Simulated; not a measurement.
# Cs2GeF6, a composed functional: a self-consistent calculation at fixed positions

Program: an electronic-structure code (development build), plane waves with its own PAW datasets. The cell is a known structure type with other elements put in, then strained and with its atoms displaced. It was generated, and needn't be a real material.

## Input

Lengths are in Å, energies in eV and positions fractional. Keys for the starting density, mixing and convergence are left out.

```yaml
crystal:
  lattice:
    - [3.018569, 5.140711, 0.012715]
    - [-2.941768, 5.09637, -0.047768]
    - [0.050044, -0.016745, 4.814221]
  atoms:
    - { symbol: Cs, position: [0.336845, 0.32548, 0.705199] }
    - { symbol: Cs, position: [0.665957, 0.655152, 0.295351] }
    - { symbol: Ge, position: [0.997269, 0.013456, 0.988728] }
    - { symbol: F, position: [0.144233, 0.701784, 0.207499] }
    - { symbol: F, position: [0.18967, 0.129416, 0.218504] }
    - { symbol: F, position: [0.698404, 0.165623, 0.235169] }
    - { symbol: F, position: [0.86663, 0.290347, 0.766353] }
    - { symbol: F, position: [0.26875, 0.86948, 0.79707] }
    - { symbol: F, position: [0.820726, 0.857842, 0.780654] }
kpoints:
  mp_grid: { grid: [4, 4, 4], shift: [0.5, 0.0, 0.5] }
magnetization:
  spin_polarized: false
scf:
  occupations: { method: fermi_dirac }
  lower_state_search: "off"
hamiltonian:
  pseudopotentials: { kind: paw }
  xc:
    exchange: { pbe: { weight: 1.0, kappa: 0.627, mu: 0.1902 } }
    correlation: lda
basis:
  ecutwfc: 420
```

## Result

- Free energy: -20609.1861 eV per cell, -2289.9096 eV per atom (its zero depends on the PAW datasets)
- Energy extrapolated to zero smearing: -20609.1861 eV per cell
- Valence electrons: 74
- k-points at the start of the run: 32
- Spin: not polarised

Electrons near each atom are the smooth valence density's integral over a sphere (radii in Å: Cs 1.40, Ge 1.40, F 0.96). The spheres may overlap, only waves up to 11 Å⁻¹ are summed, and the values aren't ionic charges.

| Atom | Electrons |
|---|---|
| Cs 1 | 6.75 |
| Cs 2 | 6.76 |
| Ge 3 | 14.64 |
| F 4 | 6.71 |
| F 5 | 6.72 |
| F 6 | 6.71 |
| F 7 | 6.76 |
| F 8 | 6.84 |
| F 9 | 6.71 |

Long-wave Fourier components of the smooth valence density, as its integral over the cell times exp(-iG·r), in electrons:

| h k l | d, Å | Re | Im |
|---|---|---|---|
| 1 0 0 | 5.184 | 16.3 | -0.51 |
| 1 1 0 | 5.118 | 16.1 | -1.17 |
| 0 1 0 | 5.116 | 18.3 | -1.92 |
| 0 0 1 | 4.813 | 15.5 | 0.69 |
| 1 0 1 | 3.553 | 11.5 | 0.74 |
| 0 1 -1 | 3.544 | 13.7 | -0.95 |
| 1 1 -1 | 3.519 | 11.7 | -0.82 |
| 1 0 -1 | 3.502 | 14.8 | -4.50 |
| 1 1 1 | 3.494 | 14.0 | -0.70 |
| 0 1 1 | 3.469 | 13.2 | 2.78 |
| 2 1 0 | 2.980 | 5.56 | -1.35 |
| 1 -1 0 | 2.979 | 5.92 | -1.77 |
| 1 2 0 | 2.942 | 4.89 | -2.68 |
| 2 0 0 | 2.592 | -10.8 | -1.00 |

This state isn't known to be the ground state.
